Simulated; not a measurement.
# BeK4As2, HSE06: a self-consistent calculation at fixed positions

Program: an electronic-structure code (development build), plane waves with its own PAW datasets. The cell is strained, with displaced atoms. It was generated, and needn't be a real material.

## Input

Lengths are in Å, energies in eV and positions fractional. Keys for the starting density, mixing and convergence are left out.

```yaml
crystal:
  lattice:
    - [2.930465, 5.024708, 0.051253]
    - [-2.920371, 5.018881, 0.035534]
    - [0.020433, -3.272003, 8.631484]
  atoms:
    - { symbol: Be, position: [0.027351, 0.013103, 0.01022] }
    - { symbol: K, position: [0.393305, 0.328194, 0.094698] }
    - { symbol: K, position: [0.613236, 0.636611, 0.884451] }
    - { symbol: As, position: [0.146866, 0.032371, 0.240504] }
    - { symbol: As, position: [0.893692, 0.943253, 0.768224] }
    - { symbol: K, position: [0.236234, 0.19134, 0.636444] }
    - { symbol: K, position: [0.809956, 0.794314, 0.355156] }
kpoints:
  mp_grid: { grid: [2, 2, 1], shift: [0, 0, 0] }
magnetization:
  spin_polarized: false
scf:
  occupations: { method: fermi_dirac }
hamiltonian:
  pseudopotentials: { kind: paw }
  xc: hse06
basis:
  ecutwfc: 420
```

## Result

The hybrid ran on the mesh above. Its free energy and density were then corrected to a 4×4×2 mesh, by adding the change that a PBE run showed between the two meshes.

- Free energy: -15965.0802 eV per cell, -2280.7257 eV per atom (its zero depends on the PAW datasets)
- Valence electrons: 68
- k-points at the start of the run: 4
- Spin: not polarised

Electrons near each atom are the smooth valence density's integral over a sphere (radii in Å: Be 1.31, K 1.40, As 1.40). The spheres may overlap, only waves up to 11 Å⁻¹ are summed, and the values aren't ionic charges.

| Atom | Electrons |
|---|---|
| Be 1 | 2.08 |
| K 2 | 7.82 |
| K 3 | 7.83 |
| As 4 | 14.10 |
| As 5 | 14.04 |
| K 6 | 7.82 |
| K 7 | 7.82 |

Long-wave Fourier components of the smooth valence density, as its integral over the cell times exp(-iG·r), in electrons:

| h k l | d, Å | Re | Im |
|---|---|---|---|
| 0 0 1 | 8.659 | 6.75 | 0.40 |
| 1 0 0 | 4.979 | 11.9 | -2.79 |
| 0 1 0 | 4.962 | 22.9 | 1.13 |
| 1 1 -1 | 4.914 | 17.5 | -1.26 |
| 1 1 0 | 4.711 | 0.69 | 0.13 |
| 0 1 -1 | 4.701 | -1.52 | 0.75 |
| 1 0 -1 | 4.693 | 5.97 | 0.21 |
| 0 0 2 | 4.330 | -22.9 | 1.50 |
| 1 0 1 | 4.018 | -19.5 | 0.73 |
| 0 1 1 | 3.995 | -8.68 | -1.94 |
| 1 1 -2 | 3.939 | -10.4 | -0.87 |
| 1 1 1 | 3.642 | -0.81 | 1.41 |
| 0 1 -2 | 3.614 | -1.54 | -2.83 |
| 1 0 -2 | 3.601 | 3.36 | -1.92 |

This state isn't known to be the ground state.
